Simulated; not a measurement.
# Mn2Fe4O8, PBE +U: a self-consistent calculation at fixed positions

Program: an electronic-structure code (development build), plane waves with its own PAW datasets. The cell is a known structure type with other elements put in, at an estimated volume. It was generated, and needn't be a real material.

## Input

Lengths are in Å, energies in eV and positions fractional. Keys for the starting density, mixing and convergence are left out.

```yaml
crystal:
  lattice:
    - [0.0, 4.22493599, 4.22493599]
    - [4.22493599, 0.0, 4.22493599]
    - [4.22493599, 4.22493599, 0.0]
  atoms:
    - { symbol: Mn, position: [0.125, 0.125, 0.125] }
    - { symbol: Mn, position: [0.875, 0.875, 0.875] }
    - { symbol: Fe, position: [0.5, 0.5, 0.5] }
    - { symbol: Fe, position: [0.0, 0.5, 0.5] }
    - { symbol: Fe, position: [0.5, 0.5, 0.0] }
    - { symbol: Fe, position: [0.5, 0.0, 0.5] }
    - { symbol: O, position: [0.261, 0.261, 0.261] }
    - { symbol: O, position: [0.283, 0.739, 0.739] }
    - { symbol: O, position: [0.261, 0.261, 0.717] }
    - { symbol: O, position: [0.739, 0.283, 0.739] }
    - { symbol: O, position: [0.717, 0.261, 0.261] }
    - { symbol: O, position: [0.739, 0.739, 0.739] }
    - { symbol: O, position: [0.261, 0.717, 0.261] }
    - { symbol: O, position: [0.739, 0.739, 0.283] }
kpoints:
  mp_grid: { grid: [4, 4, 4], shift: [0.0, 0.0, 0.0] }
magnetization:
  spin_polarized: true
scf:
  occupations: { method: gaussian, width: 0.0407 }
hamiltonian:
  pseudopotentials: { kind: paw }
  xc: pbe
  hubbard:
    projectors: all-electron-ortho-atomic
    sites:
      - { species: Fe, l: d, u_eff: 2.04 }
      - { species: Mn, l: d, u_eff: 5.14 }
basis:
  ecutwfc: 420
```

## Result

- Free energy: -30251.3810 eV per cell, -2160.8129 eV per atom (its zero depends on the PAW datasets)
- Energy extrapolated to zero smearing: -30251.3810 eV per cell
- Valence electrons: 142
- k-points at the start of the run: 36 (the crystal's symmetry wasn't imposed)
- Spin: collinear
- Total spin moment of the cell: about -10.0 μB

Electrons near each atom are the smooth valence density's integral over a sphere (radii in Å: Mn 1.40, Fe 1.40, O 0.95). The spheres may overlap, only waves up to 11 Å⁻¹ are summed, and the values aren't ionic charges. The spin moments are the program's own, from other spheres that don't overlap.

| Atom | Electrons | Spin moment, μB |
|---|---|---|
| Mn 1 | 14.53 | 3.90 |
| Mn 2 | 14.53 | 3.90 |
| Fe 3 | 15.84 | -3.85 |
| Fe 4 | 15.84 | -3.85 |
| Fe 5 | 15.84 | -3.85 |
| Fe 6 | 15.84 | -3.85 |
| O 7 | 5.75 | -0.30 |
| O 8 | 5.75 | -0.30 |
| O 9 | 5.75 | -0.30 |
| O 10 | 5.75 | -0.30 |
| O 11 | 5.75 | -0.30 |
| O 12 | 5.75 | -0.30 |
| O 13 | 5.75 | -0.30 |
| O 14 | 5.75 | -0.30 |

Long-wave Fourier components of the smooth valence density, as its integral over the cell times exp(-iG·r), in electrons:

| h k l | d, Å | Re | Im |
|---|---|---|---|
| 0 0 1 | 4.878 | -13.8 | 0.00 |
| 0 1 0 | 4.878 | -13.8 | 0.00 |
| 1 0 0 | 4.878 | -13.8 | 0.00 |
| 1 1 1 | 4.878 | 13.8 | 0.00 |
| 0 1 -1 | 2.987 | 21.2 | 0.00 |
| 1 0 -1 | 2.987 | 21.2 | 0.00 |
| 1 1 2 | 2.987 | -21.2 | 0.00 |
| 1 2 1 | 2.987 | -21.2 | 0.00 |
| 1 -1 0 | 2.987 | 21.2 | 0.00 |
| 2 1 1 | 2.987 | -21.2 | 0.00 |
| 0 1 2 | 2.548 | -32.3 | 0.00 |
| 0 2 1 | 2.548 | -32.3 | 0.00 |
| 1 0 2 | 2.548 | -32.3 | 0.00 |
| 1 1 -1 | 2.548 | 32.3 | 0.00 |

This state isn't known to be the ground state.
